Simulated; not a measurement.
# Bi2Ag2Ba2, r2SCAN: a self-consistent calculation at fixed positions

Program: an electronic-structure code (development build), plane waves with its own PAW datasets. The cell is a known structure type with other elements put in, at an estimated volume. It was generated, and needn't be a real material.

## Input

Lengths are in Å, energies in eV and positions fractional. Keys for the starting density, mixing and convergence are left out.

```yaml
crystal:
  lattice:
    - [2.440131, 4.226431, 0.0]
    - [-2.440131, 4.226431, 0.0]
    - [0.0, 0.0, 9.230148]
  atoms:
    - { symbol: Bi, position: [0.3333, 0.3334, 0.75] }
    - { symbol: Bi, position: [0.6666, 0.6667, 0.25] }
    - { symbol: Ag, position: [0.0, 0.0, 0.0] }
    - { symbol: Ag, position: [0.0, 0.0, 0.5] }
    - { symbol: Ba, position: [0.3333, 0.3334, 0.25] }
    - { symbol: Ba, position: [0.6666, 0.6667, 0.75] }
kpoints:
  mp_grid: { grid: [4, 4, 2], shift: [0.0, 0.0, 0.5] }
magnetization:
  spin_polarized: false
scf:
  occupations: { method: gaussian, width: 0.1522 }
  lower_state_search: "off"
hamiltonian:
  pseudopotentials: { kind: paw }
  xc: r2scan
basis:
  ecutwfc: 500
```

## Result

- Free energy: -51955.2862 eV per cell, -8659.2144 eV per atom (its zero depends on the PAW datasets)
- Energy extrapolated to zero smearing: -51955.2613 eV per cell
- Valence electrons: 88
- k-points at the start of the run: 7
- Spin: not polarised

Electrons near each atom are the smooth valence density's integral over a sphere (radii in Å: Bi 1.40, Ag 1.40, Ba 1.40). The spheres may overlap, only waves up to 11 Å⁻¹ are summed, and the values aren't ionic charges.

| Atom | Electrons |
|---|---|
| Bi 1 | 13.13 |
| Bi 2 | 13.13 |
| Ag 3 | 17.90 |
| Ag 4 | 17.90 |
| Ba 5 | 7.63 |
| Ba 6 | 7.63 |

Long-wave Fourier components of the smooth valence density, as its integral over the cell times exp(-iG·r), in electrons:

| h k l | d, Å | Re | Im |
|---|---|---|---|
| 0 0 2 | 4.615 | -3.09 | 0.00 |
| 1 1 0 | 4.226 | 14.5 | 0.00 |
| 0 1 0 | 4.226 | 14.5 | 0.01 |
| 1 0 0 | 4.226 | 14.5 | -0.01 |
| 1 1 1 | 3.843 | -8.71 | 0.00 |
| 1 1 -1 | 3.843 | 8.71 | 0.00 |
| 0 1 1 | 3.843 | 8.70 | 0.00 |
| 0 1 -1 | 3.843 | -8.70 | 0.00 |
| 1 0 1 | 3.843 | 8.70 | 0.00 |
| 1 0 -1 | 3.843 | -8.70 | 0.00 |
| 1 1 2 | 3.117 | 37.9 | 0.00 |
| 1 1 -2 | 3.117 | 37.9 | 0.00 |
| 0 1 2 | 3.117 | 37.9 | 0.00 |
| 0 1 -2 | 3.117 | 37.9 | 0.00 |

This state isn't known to be the ground state.
